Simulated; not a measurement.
# O8Na6Sb2, a composed functional: a self-consistent calculation at fixed positions

Program: an electronic-structure code (development build), plane waves with its own PAW datasets. The cell is a known structure type with other elements put in, at an estimated volume, with no exact symmetry. It was generated, and needn't be a real material.

## Input

Lengths are in Å, energies in eV and positions fractional. Keys for the starting density, mixing and convergence are left out.

```yaml
crystal:
  lattice:
    - [5.7198557, -0.13103614, 0.0159036]
    - [-0.14912627, 6.63789444, 0.02313342]
    - [-1.76228907, 0.05861934, 5.15799751]
  atoms:
    - { symbol: O, position: [0.225786, 0.313878, 0.452197] }
    - { symbol: O, position: [0.758911, 0.352739, 0.999287] }
    - { symbol: O, position: [0.781055, 0.673499, 0.541171] }
    - { symbol: O, position: [0.221897, 0.644127, 0.980945] }
    - { symbol: Na, position: [0.489347, 0.401958, 0.265307] }
    - { symbol: Na, position: [0.491081, 0.575171, 0.744143] }
    - { symbol: Sb, position: [0.94586, 0.120685, 0.213553] }
    - { symbol: Sb, position: [0.039079, 0.867754, 0.742991] }
    - { symbol: O, position: [0.227112, 0.111222, 0.011184] }
    - { symbol: O, position: [0.783069, 0.115773, 0.542369] }
    - { symbol: O, position: [0.782284, 0.886029, 0.964763] }
    - { symbol: O, position: [0.191765, 0.900902, 0.491078] }
    - { symbol: Na, position: [0.511699, 0.885268, 0.24719] }
    - { symbol: Na, position: [0.513336, 0.150117, 0.787344] }
    - { symbol: Na, position: [0.016199, 0.621336, 0.257665] }
    - { symbol: Na, position: [0.007376, 0.388306, 0.733623] }
kpoints:
  mp_grid: { grid: [4, 3, 4], shift: [0.0, 0.5, 0.0] }
magnetization:
  spin_polarized: false
scf:
  occupations: { method: fermi_dirac }
  lower_state_search: "off"
hamiltonian:
  pseudopotentials: { kind: paw }
  xc:
    exchange: { pbe: { weight: 1.0, kappa: 0.464, mu: 0.1866 } }
    correlation: lyp
basis:
  ecutwfc: 420
```

## Result

- Free energy: -26287.2387 eV per cell, -1642.9524 eV per atom (its zero depends on the PAW datasets)
- Energy extrapolated to zero smearing: -26287.2383 eV per cell
- Valence electrons: 132
- k-points at the start of the run: 26
- Spin: not polarised

Electrons near each atom are the smooth valence density's integral over a sphere (radii in Å: O 0.95, Na 1.40, Sb 1.40). The spheres may overlap, only waves up to 11 Å⁻¹ are summed, and the values aren't ionic charges.

| Atom | Electrons |
|---|---|
| O 1 | 5.63 |
| O 2 | 5.66 |
| O 3 | 5.68 |
| O 4 | 5.65 |
| Na 5 | 8.48 |
| Na 6 | 8.44 |
| Sb 7 | 13.25 |
| Sb 8 | 13.70 |
| O 9 | 5.61 |
| O 10 | 5.57 |
| O 11 | 5.63 |
| O 12 | 5.75 |
| Na 13 | 8.52 |
| Na 14 | 8.80 |
| Na 15 | 8.60 |
| Na 16 | 8.65 |

Long-wave Fourier components of the smooth valence density, as the integral over the cell of the density times exp(-iG·r), in electrons:

| h k l | d, Å | Re | Im |
|---|---|---|---|
| 0 1 0 | 6.633 | 8.43 | -1.93 |
| 1 0 0 | 5.415 | 15.7 | 0.41 |
| 0 0 1 | 5.163 | 2.28 | 2.53 |
| 1 0 -1 | 4.531 | -2.06 | -0.22 |
| 1 -1 0 | 4.280 | 5.07 | -1.70 |
| 1 1 0 | 4.113 | 11.1 | 6.93 |
| 0 1 1 | 4.088 | -3.02 | -3.99 |
| 0 1 -1 | 4.060 | 6.78 | -0.84 |
| 1 -1 -1 | 3.813 | -16.4 | 1.03 |
| 1 1 -1 | 3.673 | 8.83 | -2.05 |
| 0 2 0 | 3.316 | 1.09 | 0.34 |
| 1 0 1 | 3.252 | -1.93 | 2.01 |
| 1 -1 1 | 2.943 | 3.21 | 1.72 |
| 1 1 1 | 2.897 | 0.55 | 3.03 |

This state isn't known to be the ground state.
